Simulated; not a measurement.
# S8Y4Sc2Cu2, a composed functional: a self-consistent calculation at fixed positions

Program: an electronic-structure code (development build), plane waves with its own PAW datasets. The cell is a known structure type with other elements put in, at an estimated volume. It was generated, and needn't be a real material.

## Input

Lengths are in Å, energies in eV and positions fractional. Keys for the starting density, mixing and convergence are left out.

```yaml
crystal:
  lattice:
    - [3.872238, 0.0, 0.0]
    - [1.936119, -6.545283, 0.0]
    - [0.0, 0.0, -13.407408]
  atoms:
    - { symbol: S, position: [0.26425, 0.4715, 0.38935] }
    - { symbol: S, position: [0.73575, 0.5285, 0.88935] }
    - { symbol: S, position: [0.73575, 0.5285, 0.61065] }
    - { symbol: S, position: [0.26425, 0.4715, 0.11065] }
    - { symbol: "Y", position: [0.36578, 0.26844, 0.93685] }
    - { symbol: "Y", position: [0.63422, 0.73156, 0.43685] }
    - { symbol: "Y", position: [0.63422, 0.73156, 0.06315] }
    - { symbol: "Y", position: [0.36578, 0.26844, 0.56315] }
    - { symbol: S, position: [0.0, 0.0, 0.0] }
    - { symbol: S, position: [0.0, 0.0, 0.5] }
    - { symbol: Sc, position: [0.11015, 0.7797, 0.75] }
    - { symbol: Sc, position: [0.88985, 0.2203, 0.25] }
    - { symbol: S, position: [0.43252, 0.13496, 0.75] }
    - { symbol: S, position: [0.56748, 0.86504, 0.25] }
    - { symbol: Cu, position: [0.83744, 0.32512, 0.75] }
    - { symbol: Cu, position: [0.16256, 0.67488, 0.25] }
kpoints:
  mp_grid: { grid: [5, 3, 2], shift: [0.5, 0.5, 0.5] }
magnetization:
  spin_polarized: false
scf:
  occupations: { method: fermi_dirac, width: 0.0453 }
  lower_state_search: "off"
hamiltonian:
  pseudopotentials: { kind: paw }
  xc: { exchange: b88, correlation: pbe }
basis:
  ecutwfc: 420
```

## Result

- Free energy: -40265.1705 eV per cell, -2516.5732 eV per atom (its zero depends on the PAW datasets)
- Energy extrapolated to zero smearing: -40265.1038 eV per cell
- Valence electrons: 152
- k-points at the start of the run: 8
- Spin: not polarised

Electrons near each atom are the smooth valence density's integral over a sphere (radii in Å: S 1.32, Y 1.40, Sc 1.40, Cu 1.40). The spheres may overlap, only waves up to 11 Å⁻¹ are summed, and the values aren't ionic charges.

| Atom | Electrons |
|---|---|
| S 1 | 5.50 |
| S 2 | 5.50 |
| S 3 | 5.50 |
| S 4 | 5.50 |
| Y 5 | 8.99 |
| Y 6 | 8.99 |
| Y 7 | 8.99 |
| Y 8 | 8.99 |
| S 9 | 5.41 |
| S 10 | 5.41 |
| Sc 11 | 9.23 |
| Sc 12 | 9.23 |
| S 13 | 5.52 |
| S 14 | 5.52 |
| Cu 15 | 18.88 |
| Cu 16 | 18.88 |

Long-wave Fourier components of the smooth valence density, as its integral over the cell times exp(-iG·r), in electrons:

| h k l | d, Å | Re | Im |
|---|---|---|---|
| 0 0 2 | 6.704 | -25.2 | 0.00 |
| 0 1 0 | 6.545 | -20.0 | 0.00 |
| 0 1 1 | 5.882 | 31.8 | 0.00 |
| 0 1 -1 | 5.882 | -31.8 | 0.00 |
| 0 1 2 | 4.683 | 9.66 | 0.00 |
| 0 1 -2 | 4.683 | 9.66 | 0.00 |
| 1 0 0 | 3.713 | 9.85 | 0.00 |
| 1 1 0 | 3.713 | 9.85 | 0.00 |
| 0 1 3 | 3.691 | 2.68 | 0.00 |
| 0 1 -3 | 3.691 | -2.68 | 0.00 |
| 1 0 1 | 3.579 | -16.2 | 0.00 |
| 1 0 -1 | 3.579 | 16.2 | 0.00 |
| 1 1 1 | 3.579 | 16.2 | 0.00 |
| 1 1 -1 | 3.579 | -16.2 | 0.00 |

This state isn't known to be the ground state.
